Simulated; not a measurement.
# F6MoNa, a composed functional: a self-consistent calculation at fixed positions

Program: an electronic-structure code (development build), plane waves with its own PAW datasets. The cell is strained, with displaced atoms. It was generated, and needn't be a real material.

## Input

Lengths are in Å, energies in eV and positions fractional. Keys for the starting density, mixing and convergence are left out.

```yaml
crystal:
  lattice:
    - [0.022436, 4.090559, 4.158054]
    - [4.072972, 0.065195, 4.115295]
    - [4.088321, 4.063148, 0.049846]
  atoms:
    - { symbol: F, position: [0.784428, 0.208958, 0.208062] }
    - { symbol: F, position: [0.214969, 0.785302, 0.205343] }
    - { symbol: F, position: [0.201738, 0.790799, 0.790738] }
    - { symbol: F, position: [0.781525, 0.211411, 0.786771] }
    - { symbol: F, position: [0.21556, 0.213611, 0.789397] }
    - { symbol: F, position: [0.789231, 0.77674, 0.219819] }
    - { symbol: Mo, position: [0.001412, 0.000539, 0.002684] }
    - { symbol: Na, position: [0.500544, 0.501762, 0.501574] }
kpoints:
  mp_grid: { grid: [4, 4, 4], shift: [0.0, 0.0, 0.0] }
magnetization:
  spin_polarized: false
scf:
  occupations: { method: tetrahedron }
  lower_state_search: "off"
hamiltonian:
  pseudopotentials: { kind: paw }
  xc: { exchange: slater, correlation: lda }
basis:
  ecutwfc: 420
```

## Result

- Free energy: -11073.1305 eV per cell, -1384.1413 eV per atom (its zero depends on the PAW datasets)
- Valence electrons: 65
- k-points at the start of the run: 36
- Spin: not polarised

Electrons near each atom are the smooth valence density's integral over a sphere (radii in Å: F 0.96, Mo 1.40, Na 1.40). The spheres may overlap, only waves up to 11 Å⁻¹ are summed, and the values aren't ionic charges.

| Atom | Electrons |
|---|---|
| F 1 | 6.89 |
| F 2 | 6.89 |
| F 3 | 6.86 |
| F 4 | 6.82 |
| F 5 | 6.82 |
| F 6 | 6.80 |
| Mo 7 | 16.42 |
| Na 8 | 8.31 |

Long-wave Fourier components of the smooth valence density, as the integral over the cell of the density times exp(-iG·r), in electrons:

| h k l | d, Å | Re | Im |
|---|---|---|---|
| 1 1 1 | 4.758 | 11.6 | 0.22 |
| 1 0 0 | 4.723 | 11.5 | 0.10 |
| 0 0 1 | 4.681 | 11.9 | -0.04 |
| 0 1 0 | 4.657 | 11.3 | 0.16 |
| 1 1 0 | 4.111 | 30.3 | 0.42 |
| 0 1 1 | 4.069 | 30.8 | 0.06 |
| 1 0 1 | 4.043 | 30.4 | -0.69 |
| 2 1 1 | 2.916 | 5.15 | 0.24 |
| 1 2 1 | 2.894 | 5.37 | -0.48 |
| 1 0 -1 | 2.890 | 5.57 | -0.55 |
| 1 1 2 | 2.882 | 5.78 | -2.17 |
| 1 -1 0 | 2.855 | 5.49 | -0.87 |
| 0 1 -1 | 2.850 | 5.19 | -0.39 |
| 2 2 1 | 2.492 | -1.34 | 0.33 |

This state isn't known to be the ground state.
